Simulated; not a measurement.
# Si2Rh4Ce2, PBE: a self-consistent calculation at fixed positions

Program: an electronic-structure code (development build), plane waves with its own PAW datasets. The cell is strained, with displaced atoms. It was generated, and needn't be a real material.

## Input

Lengths are in Å, energies in eV and positions fractional. Keys for the starting density, mixing and convergence are left out.

```yaml
crystal:
  lattice:
    - [3.985529, 0.000157, 0.007771]
    - [1.992419, -8.741594, 0.005125]
    - [-0.007821, 0.000569, -4.005111]
  atoms:
    - { symbol: Si, position: [0.324305, 0.356347, 0.754023] }
    - { symbol: Si, position: [0.677941, 0.642404, 0.244399] }
    - { symbol: Rh, position: [0.746593, 0.502384, 0.752865] }
    - { symbol: Rh, position: [0.246715, 0.507616, 0.257247] }
    - { symbol: Ce, position: [0.100543, 0.805922, 0.738132] }
    - { symbol: Ce, position: [0.892068, 0.200101, 0.254917] }
    - { symbol: Rh, position: [0.453396, 0.09207, 0.757317] }
    - { symbol: Rh, position: [0.552095, 0.909458, 0.247514] }
kpoints:
  mp_grid: { grid: [5, 2, 5], shift: [0.5, 0.0, 0.0] }
magnetization:
  spin_polarized: false
scf:
  occupations: { method: fermi_dirac }
  lower_state_search: "off"
hamiltonian:
  pseudopotentials: { kind: paw }
  xc: pbe
basis:
  ecutwfc: 420
```

## Result

- Free energy: -40042.1197 eV per cell, -5005.2650 eV per atom (its zero depends on the PAW datasets)
- Energy extrapolated to zero smearing: -40041.9397 eV per cell
- Valence electrons: 100
- k-points at the start of the run: 26
- Spin: not polarised

Electrons near each atom are the smooth valence density's integral over a sphere (radii in Å: Si 1.40, Rh 1.40, Ce 1.40). The spheres may overlap, only waves up to 11 Å⁻¹ are summed, and the values aren't ionic charges.

| Atom | Electrons |
|---|---|
| Si 1 | 4.08 |
| Si 2 | 4.23 |
| Rh 3 | 16.68 |
| Rh 4 | 16.68 |
| Ce 5 | 9.39 |
| Ce 6 | 9.38 |
| Rh 7 | 16.54 |
| Rh 8 | 16.53 |

Long-wave Fourier components of the smooth valence density, as its integral over the cell times exp(-iG·r), in electrons:

| h k l | d, Å | Re | Im |
|---|---|---|---|
| 0 1 0 | 8.742 | -2.54 | 0.73 |
| 0 2 0 | 4.371 | 25.4 | -1.38 |
| 0 0 1 | 4.005 | -0.15 | -0.02 |
| 1 0 0 | 3.886 | -15.8 | 0.68 |
| 1 1 0 | 3.886 | -15.0 | 0.60 |
| 0 1 -1 | 3.642 | -4.36 | -0.59 |
| 0 1 1 | 3.641 | 5.75 | -0.35 |
| 1 -1 0 | 3.290 | -15.6 | -0.01 |
| 1 2 0 | 3.290 | -16.1 | 0.50 |
| 0 2 -1 | 2.953 | -10.8 | -0.46 |
| 0 2 1 | 2.953 | 11.5 | -0.35 |
| 0 3 0 | 2.914 | -29.5 | 2.46 |
| 1 1 -1 | 2.794 | -9.87 | -0.56 |
| 1 0 -1 | 2.794 | 6.58 | 1.09 |

This state isn't known to be the ground state.
